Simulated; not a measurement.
# Y2Nb2O6, a composed functional: a self-consistent calculation at fixed positions

Program: an electronic-structure code (development build), plane waves with its own PAW datasets. The cell is a known structure type with other elements put in, at an estimated volume. It was generated, and needn't be a real material.

## Input

Lengths are in Å, energies in eV and positions fractional. Keys for the starting density, mixing and convergence are left out.

```yaml
crystal:
  lattice:
    - [2.88197693, 4.99172951, 0.0]
    - [-2.88197693, 4.99172951, 0.0]
    - [-2.88197693, 1.66390584, 5.02994306]
  atoms:
    - { symbol: "Y", position: [0.25, 0.5, 0.75] }
    - { symbol: "Y", position: [0.75, 0.5, 0.25] }
    - { symbol: Nb, position: [0.0, 0.0, 0.0] }
    - { symbol: Nb, position: [0.5, 0.0, 0.5] }
    - { symbol: O, position: [0.1435, 0.1065, 0.2499] }
    - { symbol: O, position: [0.75, 0.8936, 0.2499] }
    - { symbol: O, position: [0.3564, 0.5001, 0.2499] }
    - { symbol: O, position: [0.8565, 0.8935, 0.7501] }
    - { symbol: O, position: [0.25, 0.1064, 0.7501] }
    - { symbol: O, position: [0.6436, 0.4999, 0.7501] }
kpoints:
  mp_grid: { grid: [4, 4, 4], shift: [0.0, 0.0, 0.5] }
magnetization:
  spin_polarized: false
scf:
  occupations: { method: cold, width: 0.0297 }
  lower_state_search: "off"
hamiltonian:
  pseudopotentials: { kind: paw }
  xc:
    exchange: { pbe: { weight: 1.0, kappa: 0.701, mu: 0.2364 } }
    correlation: pbesol
basis:
  ecutwfc: 420
```

## Result

- Free energy: -20293.1375 eV per cell, -2029.3137 eV per atom (its zero depends on the PAW datasets)
- Energy extrapolated to zero smearing: -20293.1383 eV per cell
- Valence electrons: 84
- k-points at the start of the run: 12
- Spin: not polarised

Electrons near each atom are the smooth valence density's integral over a sphere (radii in Å: Y 1.40, Nb 1.40, O 0.95). The spheres may overlap, only waves up to 11 Å⁻¹ are summed, and the values aren't ionic charges.

| Atom | Electrons |
|---|---|
| Y 1 | 8.82 |
| Y 2 | 8.82 |
| Nb 3 | 11.39 |
| Nb 4 | 11.39 |
| O 5 | 5.67 |
| O 6 | 5.67 |
| O 7 | 5.67 |
| O 8 | 5.67 |
| O 9 | 5.67 |
| O 10 | 5.67 |

Long-wave Fourier components of the smooth valence density, as its integral over the cell times exp(-iG·r), in electrons:

| h k l | d, Å | Re | Im |
|---|---|---|---|
| 0 0 1 | 5.030 | 0.02 | 0.00 |
| 0 1 0 | 4.163 | 9.76 | 0.00 |
| 1 1 1 | 4.163 | 9.76 | 0.00 |
| 1 0 -1 | 4.163 | 9.76 | 0.00 |
| 0 1 2 | 3.010 | 19.0 | 0.00 |
| 1 0 1 | 3.010 | 19.0 | 0.00 |
| 1 1 -1 | 3.010 | 19.0 | 0.00 |
| 1 2 1 | 2.882 | 11.0 | 0.00 |
| 1 -1 -1 | 2.882 | 11.0 | 0.00 |
| 2 1 0 | 2.882 | 11.0 | 0.00 |
| 0 0 2 | 2.515 | -21.4 | 0.00 |
| 1 2 2 | 2.501 | 17.4 | 0.00 |
| 1 -1 0 | 2.501 | 17.4 | 0.00 |
| 1 -1 -2 | 2.501 | -17.4 | 0.00 |

This state isn't known to be the ground state.
